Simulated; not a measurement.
# Si6Rh2, r2SCAN: a self-consistent calculation at fixed positions

Program: an electronic-structure code (development build), plane waves with its own PAW datasets. The cell is a known structure type with other elements put in, then strained and with its atoms displaced. It was generated, and needn't be a real material.

## Input

Lengths are in Å, energies in eV and positions fractional. Keys for the starting density, mixing and convergence are left out.

```yaml
crystal:
  lattice:
    - [4.281264, -0.081135, 0.034853]
    - [-2.210897, 3.665838, -0.062566]
    - [0.053045, -0.079328, 6.557713]
  atoms:
    - { symbol: Si, position: [0.827619, 0.173808, 0.082351] }
    - { symbol: Si, position: [0.626929, 0.789442, 0.582598] }
    - { symbol: Si, position: [0.778904, 0.645632, 0.102709] }
    - { symbol: Si, position: [0.172727, 0.81248, 0.593794] }
    - { symbol: Si, position: [0.352509, 0.181204, 0.095211] }
    - { symbol: Si, position: [0.151842, 0.334821, 0.58197] }
    - { symbol: Rh, position: [0.306338, 0.635612, 0.27483] }
    - { symbol: Rh, position: [0.651981, 0.354797, 0.727215] }
kpoints:
  mp_grid: { grid: [5, 5, 3], shift: [0.0, 0.0, 0.0] }
magnetization:
  spin_polarized: false
scf:
  occupations: { method: cold, width: 0.0508 }
  lower_state_search: "off"
hamiltonian:
  pseudopotentials: { kind: paw }
  xc: r2scan
basis:
  ecutwfc: 500
```

## Result

- Free energy: -16655.8301 eV per cell, -2081.9788 eV per atom (its zero depends on the PAW datasets)
- Energy extrapolated to zero smearing: -16655.8296 eV per cell
- Valence electrons: 58
- k-points at the start of the run: 38
- Spin: not polarised

Electrons near each atom are the smooth valence density's integral over a sphere (radii in Å: Si 1.40, Rh 1.40). The spheres may overlap, only waves up to 11 Å⁻¹ are summed, and the values aren't ionic charges.

| Atom | Electrons |
|---|---|
| Si 1 | 4.57 |
| Si 2 | 5.17 |
| Si 3 | 4.80 |
| Si 4 | 5.07 |
| Si 5 | 4.78 |
| Si 6 | 5.06 |
| Rh 7 | 17.20 |
| Rh 8 | 17.19 |

Long-wave Fourier components of the smooth valence density, as its integral over the cell times exp(-iG·r), in electrons:

| h k l | d, Å | Re | Im |
|---|---|---|---|
| 0 0 1 | 6.556 | -4.82 | -0.31 |
| 1 -1 0 | 3.747 | -8.11 | -0.60 |
| 1 0 0 | 3.624 | -10.8 | -1.37 |
| 0 1 0 | 3.623 | -15.1 | -0.41 |
| 1 -1 1 | 3.290 | 21.1 | -0.48 |
| 0 0 2 | 3.278 | -18.3 | -7.30 |
| 1 -1 -1 | 3.217 | -17.6 | -3.76 |
| 0 1 -1 | 3.204 | -13.3 | -2.89 |
| 1 0 1 | 3.173 | -16.7 | 0.30 |
| 1 0 -1 | 3.170 | 19.2 | 4.91 |
| 0 1 1 | 3.139 | 17.9 | -1.83 |
| 1 -1 2 | 2.499 | 1.83 | 0.05 |
| 0 1 -2 | 2.460 | 14.8 | 0.57 |
| 1 -1 -2 | 2.436 | 11.3 | 1.86 |

This state isn't known to be the ground state.
